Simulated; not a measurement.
# CsMg2F6K, r2SCAN: a self-consistent calculation at fixed positions

Program: an electronic-structure code (development build), plane waves with its own PAW datasets. The cell is a stack of two films. It was generated, and needn't be a real material.

## Input

Lengths are in Å, energies in eV and positions fractional. Keys for the starting density, mixing and convergence are left out.

```yaml
crystal:
  lattice:
    - [4.144201, -0.057339, 0.060954]
    - [-0.057339, 4.012976, -0.054342]
    - [0.137965, -0.122998, 9.093547]
  atoms:
    - { symbol: Cs, position: [0.089893, 0.177195, 0.344766] }
    - { symbol: Mg, position: [0.592639, 0.672237, 0.119656] }
    - { symbol: F, position: [0.597575, 0.179595, 0.117192] }
    - { symbol: F, position: [0.579972, 0.655152, 0.343454] }
    - { symbol: F, position: [0.102121, 0.681483, 0.117566] }
    - { symbol: K, position: [0.645551, 0.616562, 0.621627] }
    - { symbol: Mg, position: [0.120773, 0.104114, 0.837316] }
    - { symbol: F, position: [0.113745, 0.635908, 0.848341] }
    - { symbol: F, position: [0.637668, 0.138118, 0.85075] }
    - { symbol: F, position: [0.150169, 0.132482, 0.62778] }
kpoints:
  mp_grid: { grid: [4, 5, 2], shift: [0.0, 0.5, 0.0] }
magnetization:
  spin_polarized: false
scf:
  occupations: { method: fermi_dirac, width: 0.0115 }
  lower_state_search: "off"
hamiltonian:
  pseudopotentials: { kind: paw }
  xc: r2scan
basis:
  ecutwfc: 500
```

## Result

- Free energy: -15955.2510 eV per cell, -1595.5251 eV per atom (its zero depends on the PAW datasets)
- Energy extrapolated to zero smearing: -15955.2510 eV per cell
- Valence electrons: 80
- k-points at the start of the run: 22
- Spin: not polarised

Electrons near each atom are the smooth valence density's integral over a sphere (radii in Å: Cs 1.40, Mg 1.40, F 0.96, K 1.40). The spheres may overlap, only waves up to 11 Å⁻¹ are summed, and the values aren't ionic charges.

| Atom | Electrons |
|---|---|
| Cs 1 | 6.76 |
| Mg 2 | 9.36 |
| F 3 | 6.78 |
| F 4 | 6.76 |
| F 5 | 6.76 |
| K 6 | 7.83 |
| Mg 7 | 9.62 |
| F 8 | 6.77 |
| F 9 | 6.75 |
| F 10 | 6.77 |

Long-wave Fourier components of the smooth valence density, as its integral over the cell times exp(-iG·r), in electrons:

| h k l | d, Å | Re | Im |
|---|---|---|---|
| 0 0 1 | 9.088 | 11.1 | 1.92 |
| 0 0 2 | 4.544 | -10.6 | -3.60 |
| 1 0 0 | 4.142 | -1.83 | -0.24 |
| 0 1 0 | 4.011 | 0.70 | 2.58 |
| 1 0 1 | 3.811 | 7.10 | 11.6 |
| 1 0 -1 | 3.728 | -8.06 | -10.9 |
| 0 1 -1 | 3.706 | -8.34 | -6.64 |
| 0 1 1 | 3.634 | 11.9 | 10.7 |
| 1 0 2 | 3.107 | 3.68 | 11.3 |
| 0 1 -2 | 3.047 | -9.96 | -4.86 |
| 0 0 3 | 3.029 | -13.0 | -4.83 |
| 1 0 -2 | 3.017 | -8.31 | -6.45 |
| 0 1 2 | 2.968 | 5.31 | 8.20 |
| 1 -1 0 | 2.922 | 10.1 | -1.03 |

This state isn't known to be the ground state.
